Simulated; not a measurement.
# Co2Mn2O6, a composed functional: a self-consistent calculation at fixed positions

Program: an electronic-structure code (development build), plane waves with its own PAW datasets. The cell is a known structure type with other elements put in, at an estimated volume. It was generated, and needn't be a real material.

## Input

Lengths are in Å, energies in eV and positions fractional. Keys for the starting density, mixing and convergence are left out.

```yaml
crystal:
  lattice:
    - [0.0, -2.7969624, 4.10306424]
    - [2.28637141, -1.61106736, -4.10306424]
    - [3.10605993, 1.61106736, 4.10306424]
  atoms:
    - { symbol: Co, position: [0.642, 0.358, 0.074] }
    - { symbol: Co, position: [0.358, 0.642, 0.926] }
    - { symbol: Mn, position: [0.858, 0.142, 0.426] }
    - { symbol: Mn, position: [0.142, 0.858, 0.574] }
    - { symbol: O, position: [0.055, 0.555, 0.75] }
    - { symbol: O, position: [0.445, 0.25, 0.75] }
    - { symbol: O, position: [0.75, 0.945, 0.75] }
    - { symbol: O, position: [0.945, 0.445, 0.25] }
    - { symbol: O, position: [0.555, 0.75, 0.25] }
    - { symbol: O, position: [0.25, 0.055, 0.25] }
kpoints:
  mp_grid: { grid: [5, 5, 4], shift: [0.0, 0.0, 0.5] }
magnetization:
  spin_polarized: false
scf:
  occupations: { method: cold, width: 0.0817 }
  lower_state_search: "off"
hamiltonian:
  pseudopotentials: { kind: paw }
  xc: { exchange: r2scan, correlation: pbesol }
basis:
  ecutwfc: 500
```

## Result

- Free energy: -21503.9309 eV per cell, -2150.3931 eV per atom (its zero depends on the PAW datasets)
- Energy extrapolated to zero smearing: -21503.9287 eV per cell
- Valence electrons: 100
- k-points at the start of the run: 50
- Spin: not polarised

Electrons near each atom are the smooth valence density's integral over a sphere (radii in Å: Co 1.39, Mn 1.40, O 0.95). The spheres may overlap, only waves up to 11 Å⁻¹ are summed, and the values aren't ionic charges.

| Atom | Electrons |
|---|---|
| Co 1 | 17.11 |
| Co 2 | 17.11 |
| Mn 3 | 15.14 |
| Mn 4 | 15.14 |
| O 5 | 5.72 |
| O 6 | 5.72 |
| O 7 | 5.72 |
| O 8 | 5.72 |
| O 9 | 5.72 |
| O 10 | 5.72 |

Long-wave Fourier components of the smooth valence density, as its integral over the cell times exp(-iG·r), in electrons:

| h k l | d, Å | Re | Im |
|---|---|---|---|
| 0 0 1 | 4.567 | 3.81 | 0.00 |
| 0 1 0 | 4.103 | -2.72 | 0.00 |
| 1 -1 1 | 4.103 | -2.72 | 0.00 |
| 1 0 0 | 4.103 | -2.72 | 0.00 |
| 0 1 -1 | 3.642 | -13.6 | 0.00 |
| 1 0 1 | 3.642 | -13.6 | 0.00 |
| 1 -1 0 | 3.642 | -13.6 | 0.00 |
| 0 1 1 | 2.679 | -36.1 | 0.00 |
| 1 0 -1 | 2.679 | -36.1 | 0.00 |
| 1 -1 2 | 2.679 | -36.1 | 0.00 |
| 1 -2 1 | 2.483 | 29.3 | 0.00 |
| 1 1 0 | 2.483 | 29.3 | 0.00 |
| 2 -1 1 | 2.483 | 29.3 | 0.00 |
| 0 1 -2 | 2.311 | 1.06 | 0.00 |

This state isn't known to be the ground state.
